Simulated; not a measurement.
# SeLa, Hartree-Fock: a self-consistent calculation at fixed positions

Program: an electronic-structure code (development build), plane waves with its own PAW datasets. The cell is a known structure type with other elements put in, at an estimated volume. It was generated, and needn't be a real material.

## Input

Lengths are in Å, energies in eV and positions fractional. Keys for the starting density, mixing and convergence are left out.

```yaml
crystal:
  lattice:
    - [0.0, 2.984322, 2.984322]
    - [2.984322, 0.0, 2.984322]
    - [2.984322, 2.984322, 0.0]
  atoms:
    - { symbol: Se, position: [0.5, 0.5, 0.5] }
    - { symbol: La, position: [0.0, 0.0, 0.0] }
kpoints:
  mp_grid: { grid: [3, 3, 3], shift: [0, 0, 0] }
magnetization:
  spin_polarized: false
scf:
  occupations: { method: fermi_dirac, width: 0.0171 }
hamiltonian:
  pseudopotentials: { kind: paw }
  xc: hf
basis:
  ecutwfc: 420
```

## Result

The hybrid ran on the mesh above. Its free energy and density were then corrected to a 5×5×5 mesh, by adding the change that a PBE run showed between the two meshes.

- Free energy: -11612.6459 eV per cell, -5806.3230 eV per atom (its zero depends on the PAW datasets)
- Valence electrons: 27
- k-points at the start of the run: 4
- Spin: not polarised

Electrons near each atom are the smooth valence density's integral over a sphere (radii in Å: Se 1.40, La 1.40). The spheres may overlap, only waves up to 11 Å⁻¹ are summed, and the values aren't ionic charges.

| Atom | Electrons |
|---|---|
| Se 1 | 15.40 |
| La 2 | 8.10 |

Long-wave Fourier components of the smooth valence density, as its integral over the cell times exp(-iG·r), in electrons:

| h k l | d, Å | Re | Im |
|---|---|---|---|
| 0 0 1 | 3.446 | -7.08 | 0.00 |
| 0 1 0 | 3.446 | -7.08 | 0.00 |
| 1 0 0 | 3.446 | -7.08 | 0.00 |
| 1 1 1 | 3.446 | -7.08 | 0.00 |
| 0 1 1 | 2.984 | 14.8 | 0.00 |
| 1 0 1 | 2.984 | 14.8 | 0.00 |
| 1 1 0 | 2.984 | 14.8 | 0.00 |
| 0 1 -1 | 2.110 | 9.86 | 0.00 |
| 1 0 -1 | 2.110 | 9.86 | 0.00 |
| 1 1 2 | 2.110 | 9.86 | 0.00 |
| 1 2 1 | 2.110 | 9.86 | 0.00 |
| 1 -1 0 | 2.110 | 9.86 | 0.00 |
| 2 1 1 | 2.110 | 9.86 | 0.00 |
| 0 1 2 | 1.800 | -6.02 | 0.00 |

A later search on this cell and these settings reached a state 164 meV per atom lower, so the state above isn't the ground state.
